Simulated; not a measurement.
# Al2HgSe4, PBEsol: a self-consistent calculation at fixed positions

Program: an electronic-structure code (development build), plane waves with its own PAW datasets. The cell is a known structure type with other elements put in, at an estimated volume. It was generated, and needn't be a real material.

## Input

Lengths are in Å, energies in eV and positions fractional. Keys for the starting density, mixing and convergence are left out.

```yaml
crystal:
  lattice:
    - [0.0, 5.736, 0.0]
    - [5.736, 0.0, 0.0]
    - [2.868, 2.868, -5.361822]
  atoms:
    - { symbol: Al, position: [0.5, 0.5, 0.0] }
    - { symbol: Hg, position: [0.0, 0.0, 0.0] }
    - { symbol: Al, position: [0.75, 0.25, 0.5] }
    - { symbol: Se, position: [0.397, 0.417, 0.726] }
    - { symbol: Se, position: [0.583, 0.123, 0.274] }
    - { symbol: Se, position: [0.877, 0.857, 0.726] }
    - { symbol: Se, position: [0.143, 0.603, 0.274] }
kpoints:
  mp_grid: { grid: [4, 4, 4], shift: [0.0, 0.0, 0.0] }
magnetization:
  spin_polarized: false
scf:
  occupations: { method: fermi_dirac }
  lower_state_search: "off"
hamiltonian:
  pseudopotentials: { kind: paw }
  xc: pbesol
basis:
  ecutwfc: 420
```

## Result

- Free energy: -36418.5728 eV per cell, -5202.6533 eV per atom (its zero depends on the PAW datasets)
- Energy extrapolated to zero smearing: -36418.5728 eV per cell
- Valence electrons: 90
- k-points at the start of the run: 14
- Spin: not polarised

Electrons near each atom are the smooth valence density's integral over a sphere (radii in Å: Al 1.40, Hg 1.40, Se 1.40). The spheres may overlap, only waves up to 11 Å⁻¹ are summed, and the values aren't ionic charges.

| Atom | Electrons |
|---|---|
| Al 1 | 2.34 |
| Hg 2 | 18.63 |
| Al 3 | 2.16 |
| Se 4 | 15.14 |
| Se 5 | 15.14 |
| Se 6 | 15.14 |
| Se 7 | 15.14 |

Long-wave Fourier components of the smooth valence density, as its integral over the cell times exp(-iG·r), in electrons:

| h k l | d, Å | Re | Im |
|---|---|---|---|
| 0 0 1 | 5.362 | 8.55 | 0.00 |
| 0 1 0 | 5.058 | 10.6 | 1.06 |
| 0 1 1 | 5.058 | 10.6 | -1.06 |
| 1 0 0 | 5.058 | 10.6 | -1.06 |
| 1 0 1 | 5.058 | 10.6 | 1.06 |
| 1 1 1 | 4.056 | 15.7 | 0.00 |
| 1 -1 0 | 4.056 | 15.7 | 0.00 |
| 1 1 0 | 3.235 | 14.4 | 44.3 |
| 1 1 2 | 3.235 | 14.4 | -44.3 |
| 1 -1 1 | 3.235 | 14.4 | 44.3 |
| 1 -1 -1 | 3.235 | 14.4 | -44.3 |
| 0 1 2 | 3.034 | 16.8 | -1.79 |
| 0 1 -1 | 3.034 | 16.8 | 1.79 |
| 1 0 2 | 3.034 | 16.8 | 1.79 |

This state isn't known to be the ground state.
